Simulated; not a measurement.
# Pd2Pb4, PBEsol with spin-orbit coupling: a self-consistent calculation at fixed positions

Program: an electronic-structure code (development build), plane waves with its own PAW datasets. The cell is a crystal's, with a point defect. It was generated, and needn't be a real material.

## Input

Lengths are in Å, energies in eV and positions fractional. Keys for the starting density, mixing and convergence are left out.

```yaml
crystal:
  lattice:
    - [-3.522291, 3.498004, 3.17422]
    - [3.316134, -3.383185, 2.797168]
    - [3.55772, 3.418614, -3.039341]
  atoms:
    - { symbol: Pd, position: [0.266972, 0.250324, 0.000297], spin: 1, spin_axis: [0.61393, 0.58993, -0.52448] }
    - { symbol: Pb, position: [0.760519, 0.739539, 0.996616] }
    - { symbol: Pb, position: [0.664109, 0.174889, 0.835527] }
    - { symbol: Pb, position: [0.170538, 0.328202, 0.506827] }
    - { symbol: Pd, position: [0.331027, 0.831195, 0.16248], spin: 1, spin_axis: [0.61393, 0.58993, -0.52448] }
    - { symbol: Pb, position: [0.843669, 0.653443, 0.502809] }
kpoints:
  mp_grid: { grid: [4, 4, 4], shift: [0.0, 0.0, 0.0] }
magnetization:
  noncollinear: true
  spin_orbit: true
scf:
  occupations: { method: gaussian, width: 0.2178 }
hamiltonian:
  pseudopotentials: { kind: paw_fr }
  xc: pbesol
basis:
  ecutwfc: 420
```

## Result

- Free energy: -60986.9873 eV per cell, -10164.4979 eV per atom (its zero depends on the PAW datasets)
- Energy extrapolated to zero smearing: -60986.9529 eV per cell
- Valence electrons: 92
- k-points at the start of the run: 64
- Spin: spinor wavefunctions, with every site's spin moment under 0.01 μB

Electrons near each atom are the smooth valence density's integral over a sphere (radii in Å: Pd 1.40, Pb 1.40). The spheres may overlap, only waves up to 11 Å⁻¹ are summed, and the values aren't ionic charges.

| Atom | Electrons |
|---|---|
| Pd 1 | 17.24 |
| Pb 2 | 12.30 |
| Pb 3 | 12.10 |
| Pb 4 | 12.08 |
| Pd 5 | 17.05 |
| Pb 6 | 12.08 |

Long-wave Fourier components of the smooth valence density, as the integral over the cell of the density times exp(-iG·r), in electrons:

| h k l | d, Å | Re | Im |
|---|---|---|---|
| 0 0 1 | 4.900 | 17.9 | -2.87 |
| 1 -1 0 | 4.840 | 9.59 | -4.72 |
| 1 0 -1 | 4.663 | 0.57 | -8.02 |
| 1 0 0 | 4.603 | -2.73 | -8.91 |
| 0 1 -1 | 4.427 | -2.66 | 0.62 |
| 0 1 0 | 4.350 | 0.49 | -1.34 |
| 1 -1 1 | 3.456 | 2.72 | 2.11 |
| 1 -1 -1 | 3.430 | 2.05 | -6.05 |
| 1 1 -1 | 2.978 | 14.8 | 1.91 |
| 2 -1 -1 | 2.813 | -22.9 | 0.94 |
| 2 -1 0 | 2.807 | 22.1 | -2.02 |
| 1 0 -2 | 2.794 | 24.9 | -4.03 |
| 1 0 1 | 2.755 | -25.4 | -3.91 |
| 0 1 -2 | 2.747 | -24.5 | -4.20 |

This state isn't known to be the ground state.
